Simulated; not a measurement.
# Ge2Au2Y2, PBE: a self-consistent calculation at fixed positions

Program: an electronic-structure code (development build), plane waves with its own PAW datasets. The cell is strained, with displaced atoms. It was generated, and needn't be a real material.

## Input

Lengths are in Å, energies in eV and positions fractional. Keys for the starting density, mixing and convergence are left out.

```yaml
crystal:
  lattice:
    - [2.134809, 3.725835, -0.033801]
    - [-2.150255, 3.734753, -0.018717]
    - [-0.024998, -0.050251, 7.112349]
  atoms:
    - { symbol: Ge, position: [0.365785, 0.330321, 0.83086] }
    - { symbol: Ge, position: [0.67572, 0.668085, 0.306457] }
    - { symbol: Au, position: [0.324387, 0.326117, 0.242946] }
    - { symbol: Au, position: [0.667312, 0.667744, 0.750213] }
    - { symbol: "Y", position: [0.995902, 0.98346, 0.031296] }
    - { symbol: "Y", position: [0.004227, 0.996799, 0.541767] }
kpoints:
  mp_grid: { grid: [5, 5, 3], shift: [0.0, 0.0, 0.5] }
magnetization:
  spin_polarized: false
scf:
  occupations: { method: fermi_dirac, width: 0.1081 }
  lower_state_search: "off"
hamiltonian:
  pseudopotentials: { kind: paw }
  xc: pbe
basis:
  ecutwfc: 420
```

## Result

- Free energy: -42590.2735 eV per cell, -7098.3789 eV per atom (its zero depends on the PAW datasets)
- Energy extrapolated to zero smearing: -42590.2499 eV per cell
- Valence electrons: 88
- k-points at the start of the run: 38
- Spin: not polarised

Electrons near each atom are the smooth valence density's integral over a sphere (radii in Å: Ge 1.40, Au 1.40, Y 1.40). The spheres may overlap, only waves up to 11 Å⁻¹ are summed, and the values aren't ionic charges.

| Atom | Electrons |
|---|---|
| Ge 1 | 13.33 |
| Ge 2 | 13.28 |
| Au 3 | 18.19 |
| Au 4 | 18.19 |
| Y 5 | 9.07 |
| Y 6 | 8.97 |

Long-wave Fourier components of the smooth valence density, as the integral over the cell of the density times exp(-iG·r), in electrons:

| h k l | d, Å | Re | Im |
|---|---|---|---|
| 0 0 1 | 7.112 | 2.74 | -0.21 |
| 1 1 0 | 3.730 | -11.6 | 1.34 |
| 0 1 0 | 3.722 | -10.6 | 0.52 |
| 1 0 0 | 3.709 | -12.0 | 1.25 |
| 0 0 2 | 3.556 | -29.0 | 9.22 |
| 1 1 -1 | 3.323 | -4.91 | 5.24 |
| 1 0 -1 | 3.306 | 5.15 | -5.27 |
| 0 1 -1 | 3.299 | 5.16 | -7.83 |
| 0 1 1 | 3.297 | -6.83 | -7.14 |
| 1 1 1 | 3.284 | 4.95 | 12.6 |
| 1 0 1 | 3.271 | -8.78 | -8.90 |
| 1 1 -2 | 2.592 | 25.4 | 11.3 |
| 1 0 -2 | 2.584 | 23.7 | 8.78 |
| 0 1 -2 | 2.572 | 21.7 | 8.75 |

This state isn't known to be the ground state.
